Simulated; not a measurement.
# ReZnSr2O6, PBEsol +U with spin-orbit coupling: a self-consistent calculation at fixed positions

Program: an electronic-structure code (development build), plane waves with its own PAW datasets. The cell is a known structure type with other elements put in, at an estimated volume. It was generated, and needn't be a real material.

## Input

Lengths are in Å, energies in eV and positions fractional. Keys for the starting density, mixing and convergence are left out.

```yaml
crystal:
  lattice:
    - [0.0, 4.02422928, 4.02422928]
    - [4.02422928, 0.0, 4.02422928]
    - [4.02422928, 4.02422928, 0.0]
  atoms:
    - { symbol: Re, position: [0.0, 0.0, 0.0] }
    - { symbol: Zn, position: [0.5, 0.5, 0.5] }
    - { symbol: Sr, position: [0.25, 0.25, 0.25] }
    - { symbol: Sr, position: [0.75, 0.75, 0.75] }
    - { symbol: O, position: [0.763404475, 0.236595525, 0.236595525] }
    - { symbol: O, position: [0.236595525, 0.763404475, 0.763404475] }
    - { symbol: O, position: [0.236595525, 0.763404475, 0.236595525] }
    - { symbol: O, position: [0.763404475, 0.236595525, 0.763404475] }
    - { symbol: O, position: [0.236595525, 0.236595525, 0.763404475] }
    - { symbol: O, position: [0.763404475, 0.763404475, 0.236595525] }
kpoints:
  mp_grid: { grid: [4, 4, 4], shift: [0.0, 0.0, 0.0] }
magnetization:
  noncollinear: true
  spin_orbit: true
scf:
  occupations: { method: fermi_dirac, width: 0.0133 }
hamiltonian:
  pseudopotentials: { kind: paw_fr }
  xc: pbesol
  hubbard:
    projectors: all-electron-ortho-atomic
    sites: [{ species: Re, l: d, u: 3.41, j: 0.67 }]
    double_counting: amf
basis:
  ecutwfc: 420
```

## Result

- Free energy: -24402.1089 eV per cell, -2440.2109 eV per atom (its zero depends on the PAW datasets)
- Energy extrapolated to zero smearing: -24402.1042 eV per cell
- Valence electrons: 83
- k-points at the start of the run: 8
- Spin: spinor wavefunctions, with every site's spin moment under 0.01 μB

Electrons near each atom are the smooth valence density's integral over a sphere (radii in Å: Re 1.40, Zn 1.40, Sr 1.40, O 0.95). The spheres may overlap, only waves up to 11 Å⁻¹ are summed, and the values aren't ionic charges.

| Atom | Electrons |
|---|---|
| Re 1 | 14.86 |
| Zn 2 | 11.45 |
| Sr 3 | 7.96 |
| Sr 4 | 7.96 |
| O 5 | 5.71 |
| O 6 | 5.71 |
| O 7 | 5.71 |
| O 8 | 5.71 |
| O 9 | 5.71 |
| O 10 | 5.71 |

Eigenvalues of the Hubbard occupation matrices (spin and orbital together):

- Re 1 5d: 0.40 0.40 0.42 0.42 0.42 0.42 0.58 0.58 0.58 0.58

Long-wave Fourier components of the smooth valence density, as its integral over the cell times exp(-iG·r), in electrons:

| h k l | d, Å | Re | Im |
|---|---|---|---|
| 0 0 1 | 4.647 | 3.81 | 0.00 |
| 0 1 0 | 4.647 | 3.81 | 0.00 |
| 1 0 0 | 4.647 | 3.81 | 0.00 |
| 1 1 1 | 4.647 | 3.81 | 0.00 |
| 0 1 1 | 4.024 | 17.9 | 0.00 |
| 1 0 1 | 4.024 | 17.9 | 0.00 |
| 1 1 0 | 4.024 | 17.9 | 0.00 |
| 0 1 -1 | 2.846 | 15.9 | 0.00 |
| 1 0 -1 | 2.846 | 15.9 | 0.00 |
| 1 1 2 | 2.846 | 15.9 | 0.00 |
| 1 -1 0 | 2.846 | 15.9 | 0.00 |
| 1 2 1 | 2.846 | 15.9 | 0.00 |
| 2 1 1 | 2.846 | 15.9 | 0.00 |
| 1 1 -1 | 2.427 | -1.85 | 0.00 |

A later search on this cell and these settings reached a state 27 meV per atom lower, so the state above isn't the ground state.
